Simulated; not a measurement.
# ZnRb2Cl6, Hartree-Fock: a self-consistent calculation at fixed positions

Program: an electronic-structure code (development build), plane waves with its own PAW datasets. The cell is a known structure type with other elements put in, then strained and with its atoms displaced. It was generated, and needn't be a real material.

## Input

Lengths are in Å, energies in eV and positions fractional. Keys for the starting density, mixing and convergence are left out.

```yaml
crystal:
  lattice:
    - [0.320024, 5.195464, 4.989239]
    - [5.339097, 0.302276, 5.006988]
    - [5.254245, 5.128361, 0.387128]
  atoms:
    - { symbol: Zn, position: [0.004366, 0.008684, 0.985694] }
    - { symbol: Rb, position: [0.260732, 0.272161, 0.220764] }
    - { symbol: Rb, position: [0.763358, 0.755297, 0.753196] }
    - { symbol: Cl, position: [0.786512, 0.242079, 0.184586] }
    - { symbol: Cl, position: [0.20915, 0.773338, 0.226172] }
    - { symbol: Cl, position: [0.21896, 0.805261, 0.773494] }
    - { symbol: Cl, position: [0.794483, 0.193703, 0.798782] }
    - { symbol: Cl, position: [0.208778, 0.205376, 0.794255] }
    - { symbol: Cl, position: [0.788503, 0.793697, 0.194916] }
kpoints:
  mp_grid: { grid: [2, 2, 2], shift: [0, 0, 0] }
magnetization:
  spin_polarized: false
scf:
  occupations: { method: fermi_dirac }
hamiltonian:
  pseudopotentials: { kind: paw }
  xc: hf
basis:
  ecutwfc: 420
```

## Result

The hybrid ran on the mesh above. Its free energy and density were then corrected to a 3×3×3 mesh, by adding the change that a PBE run showed between the two meshes.

- Free energy: -16127.1269 eV per cell, -1791.9030 eV per atom (its zero depends on the PAW datasets)
- Valence electrons: 72
- k-points at the start of the run: 8
- Spin: not polarised

Electrons near each atom are the smooth valence density's integral over a sphere (radii in Å: Zn 1.40, Rb 1.40, Cl 1.28). The spheres may overlap, only waves up to 11 Å⁻¹ are summed, and the values aren't ionic charges.

| Atom | Electrons |
|---|---|
| Zn 1 | 13.06 |
| Rb 2 | 7.44 |
| Rb 3 | 7.45 |
| Cl 4 | 6.36 |
| Cl 5 | 6.28 |
| Cl 6 | 6.42 |
| Cl 7 | 6.39 |
| Cl 8 | 6.39 |
| Cl 9 | 6.20 |

Long-wave Fourier components of the smooth valence density, as its integral over the cell times exp(-iG·r), in electrons:

| h k l | d, Å | Re | Im |
|---|---|---|---|
| 1 1 1 | 6.139 | 18.5 | 0.05 |
| 0 1 0 | 5.662 | 18.0 | -0.51 |
| 1 0 0 | 5.645 | 19.0 | -0.51 |
| 0 0 1 | 5.523 | 21.0 | 1.38 |
| 0 1 1 | 5.120 | 9.09 | 1.27 |
| 1 0 1 | 4.997 | 9.52 | 3.17 |
| 1 1 0 | 4.783 | 9.94 | 0.28 |
| 1 1 2 | 3.653 | 12.2 | 1.36 |
| 1 2 1 | 3.642 | 12.4 | -0.02 |
| 2 1 1 | 3.588 | 12.6 | -2.69 |
| 1 -1 0 | 3.504 | 11.8 | 0.20 |
| 1 0 -1 | 3.365 | 12.1 | -0.73 |
| 0 1 -1 | 3.337 | 11.9 | -6.19 |
| 1 2 2 | 3.195 | 7.41 | 0.65 |

This state isn't known to be the ground state.
